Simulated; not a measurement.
# Ca2Cl2F2, PBE: a self-consistent calculation at fixed positions

Program: an electronic-structure code (development build), plane waves with its own PAW datasets. The cell is disordered. It was generated, and needn't be a real material.

## Input

Lengths are in Å, energies in eV and positions fractional. Keys for the starting density, mixing and convergence are left out.

```yaml
crystal:
  lattice:
    - [5.385402, -0.503394, -0.238935]
    - [-0.398849, 5.068537, -0.635003]
    - [0.703788, -0.967009, 4.002111]
  atoms:
    - { symbol: Ca, position: [0.349245, 0.630315, 0.443124] }
    - { symbol: Ca, position: [0.875577, 0.439937, 0.949072] }
    - { symbol: Cl, position: [0.517017, 0.010502, 0.079458] }
    - { symbol: Cl, position: [0.914548, 0.034103, 0.27545] }
    - { symbol: F, position: [0.959655, 0.872509, 0.744283] }
    - { symbol: F, position: [0.216284, 0.161195, 0.980324] }
kpoints:
  mp_grid: { grid: [4, 4, 5], shift: [0.5, 0.5, 0.5] }
magnetization:
  spin_polarized: false
scf:
  occupations: { method: fermi_dirac }
  lower_state_search: "off"
hamiltonian:
  pseudopotentials: { kind: paw }
  xc: pbe
basis:
  ecutwfc: 420
```

## Result

- Free energy: -7409.5444 eV per cell, -1234.9241 eV per atom (its zero depends on the PAW datasets)
- Energy extrapolated to zero smearing: -7409.5079 eV per cell
- Valence electrons: 48
- k-points at the start of the run: 40
- Spin: not polarised

Electrons near each atom are the smooth valence density's integral over a sphere (radii in Å: Ca 1.40, Cl 1.28, F 0.96). The spheres may overlap, only waves up to 11 Å⁻¹ are summed, and the values aren't ionic charges.

| Atom | Electrons |
|---|---|
| Ca 1 | 8.36 |
| Ca 2 | 8.43 |
| Cl 3 | 6.35 |
| Cl 4 | 6.41 |
| F 5 | 6.71 |
| F 6 | 6.73 |

Long-wave Fourier components of the smooth valence density, as its integral over the cell times exp(-iG·r), in electrons:

| h k l | d, Å | Re | Im |
|---|---|---|---|
| 1 0 0 | 5.317 | 8.02 | -2.05 |
| 0 1 0 | 4.744 | 6.63 | 0.34 |
| 0 0 1 | 3.878 | 9.16 | -0.17 |
| 1 -1 0 | 3.772 | 2.27 | 2.03 |
| 0 1 -1 | 3.691 | 6.83 | -9.78 |
| 1 1 0 | 3.345 | 2.02 | -1.79 |
| 1 -1 1 | 3.333 | 5.87 | -6.67 |
| 1 0 1 | 3.286 | 2.59 | 9.79 |
| 1 0 -1 | 3.000 | 5.70 | -3.95 |
| 1 1 -1 | 2.800 | -12.9 | -6.85 |
| 2 0 0 | 2.658 | 2.42 | 12.3 |
| 0 1 1 | 2.595 | 1.16 | -9.91 |
| 2 -1 0 | 2.448 | 9.53 | -10.6 |
| 0 2 -1 | 2.431 | 11.0 | 5.51 |

This state isn't known to be the ground state.
